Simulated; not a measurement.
# Ba2H2I2, r2SCAN: a self-consistent calculation at fixed positions

Program: an electronic-structure code (development build), plane waves with its own PAW datasets. The cell matches entry 9009160 of the Crystallography Open Database, at 0.978 times its volume per atom.

## Input

Lengths are in Å, energies in eV and positions fractional. Keys for the starting density, mixing and convergence are left out.

```yaml
crystal:
  lattice:
    - [4.791654, 0.0, 0.0]
    - [0.0, 4.791654, 0.0]
    - [0.0, 0.0, 7.807775]
  atoms:
    - { symbol: Ba, position: [0.0, 0.5, 0.19] }
    - { symbol: Ba, position: [0.5, 0.0, 0.81] }
    - { symbol: H, position: [0.0, 0.0, 0.0] }
    - { symbol: H, position: [0.5, 0.5, 0.0] }
    - { symbol: I, position: [0.0, 0.5, 0.68] }
    - { symbol: I, position: [0.5, 0.0, 0.32] }
kpoints:
  mp_grid: { grid: [4, 4, 3], shift: [0.0, 0.0, 0.0] }
magnetization:
  spin_polarized: false
scf:
  occupations: { method: fermi_dirac, width: 0.048 }
  lower_state_search: "off"
hamiltonian:
  pseudopotentials: { kind: paw }
  xc: r2scan
basis:
  ecutwfc: 500
```

## Result

- Free energy: -27025.3619 eV per cell, -4504.2270 eV per atom (its zero depends on the PAW datasets)
- Energy extrapolated to zero smearing: -27025.3619 eV per cell
- Valence electrons: 56
- k-points at the start of the run: 12
- Spin: not polarised

Electrons near each atom are the smooth valence density's integral over a sphere (radii in Å: Ba 1.40, H 0.66, I 1.40). The spheres may overlap, only waves up to 11 Å⁻¹ are summed, and the values aren't ionic charges.

| Atom | Electrons |
|---|---|
| Ba 1 | 7.31 |
| Ba 2 | 7.31 |
| H 3 | 0.62 |
| H 4 | 0.62 |
| I 5 | 15.17 |
| I 6 | 15.17 |

Long-wave Fourier components of the smooth valence density, as its integral over the cell times exp(-iG·r), in electrons:

| h k l | d, Å | Re | Im |
|---|---|---|---|
| 0 0 1 | 7.808 | -5.15 | 0.00 |
| 0 1 1 | 4.084 | 0.00 | -13.1 |
| 0 1 -1 | 4.084 | 0.00 | 13.1 |
| 1 0 1 | 4.084 | 0.00 | 13.1 |
| 1 0 -1 | 4.084 | 0.00 | -13.1 |
| 0 0 2 | 3.904 | -21.0 | 0.00 |
| 1 1 0 | 3.388 | -28.9 | 0.00 |
| 1 -1 0 | 3.388 | -28.9 | 0.00 |
| 1 1 1 | 3.108 | 7.95 | 0.00 |
| 1 1 -1 | 3.108 | 7.95 | 0.00 |
| 1 -1 1 | 3.108 | 7.95 | 0.00 |
| 1 -1 -1 | 3.108 | 7.95 | 0.00 |
| 0 1 2 | 3.027 | 0.00 | 20.5 |
| 0 1 -2 | 3.027 | 0.00 | -20.5 |

This state isn't known to be the ground state.
